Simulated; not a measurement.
# YO6C3H3, PBE: a self-consistent calculation at fixed positions

Program: an electronic-structure code (development build), plane waves with its own PAW datasets. The cell is a known structure type with other elements put in, then strained and with its atoms displaced. It was generated, and needn't be a real material.

## Input

Lengths are in Å, energies in eV and positions fractional. Keys for the starting density, mixing and convergence are left out.

```yaml
crystal:
  lattice:
    - [5.09341, 3.00605, 1.353757]
    - [-5.049894, 2.945778, 1.319678]
    - [-0.030439, -5.945403, 1.322237]
  atoms:
    - { symbol: "Y", position: [0.493699, 0.488981, 0.488952] }
    - { symbol: O, position: [0.369525, 0.364181, 0.764689] }
    - { symbol: O, position: [0.762946, 0.360856, 0.358496] }
    - { symbol: O, position: [0.365401, 0.771137, 0.366955] }
    - { symbol: O, position: [0.084067, 0.087345, 0.829145] }
    - { symbol: O, position: [0.810942, 0.0753, 0.075148] }
    - { symbol: O, position: [0.067993, 0.811689, 0.06744] }
    - { symbol: C, position: [0.101591, 0.103592, 0.639377] }
    - { symbol: C, position: [0.637484, 0.095663, 0.094439] }
    - { symbol: C, position: [0.091873, 0.638655, 0.092686] }
    - { symbol: H, position: [0.87986, 0.873301, 0.357825] }
    - { symbol: H, position: [0.34691, 0.865635, 0.86425] }
    - { symbol: H, position: [0.878836, 0.354344, 0.875545] }
kpoints:
  mp_grid: { grid: [5, 5, 5], shift: [0.0, 0.0, 0.5] }
magnetization:
  spin_polarized: false
scf:
  occupations: { method: fermi_dirac }
  lower_state_search: "off"
hamiltonian:
  pseudopotentials: { kind: paw }
  xc: pbe
basis:
  ecutwfc: 420
```

## Result

- Free energy: -8055.9106 eV per cell, -619.6854 eV per atom (its zero depends on the PAW datasets)
- Energy extrapolated to zero smearing: -8055.9106 eV per cell
- Valence electrons: 62
- k-points at the start of the run: 63
- Spin: not polarised

Electrons near each atom are the smooth valence density's integral over a sphere (radii in Å: Y 1.40, O 0.95, C 1.06, H 0.66). The spheres may overlap, only waves up to 11 Å⁻¹ are summed, and the values aren't ionic charges.

| Atom | Electrons |
|---|---|
| Y 1 | 8.71 |
| O 2 | 6.07 |
| O 3 | 6.10 |
| O 4 | 6.03 |
| O 5 | 6.02 |
| O 6 | 6.17 |
| O 7 | 6.16 |
| C 8 | 5.97 |
| C 9 | 6.43 |
| C 10 | 6.24 |
| H 11 | 0.97 |
| H 12 | 0.93 |
| H 13 | 0.97 |

Long-wave Fourier components of the smooth valence density, as its integral over the cell times exp(-iG·r), in electrons:

| h k l | d, Å | Re | Im |
|---|---|---|---|
| 1 0 -1 | 5.157 | 5.70 | 0.14 |
| 0 1 -1 | 5.104 | 5.76 | 0.11 |
| 1 -1 0 | 5.071 | 5.43 | -0.47 |
| 1 0 0 | 3.653 | 1.21 | -3.10 |
| 0 0 1 | 3.642 | 2.14 | -3.29 |
| 0 1 0 | 3.631 | 1.47 | -3.79 |
| 1 1 -1 | 2.981 | -4.98 | 16.5 |
| 1 1 -2 | 2.974 | -8.88 | 1.49 |
| 1 -1 1 | 2.960 | -4.40 | 16.0 |
| 1 -1 -1 | 2.957 | -4.44 | -15.9 |
| 2 -1 -1 | 2.954 | -8.02 | -2.20 |
| 1 -2 1 | 2.924 | -8.69 | 1.46 |
| 2 0 -1 | 2.584 | -2.37 | -11.1 |
| 2 0 -2 | 2.578 | 13.6 | -0.96 |

This state isn't known to be the ground state.
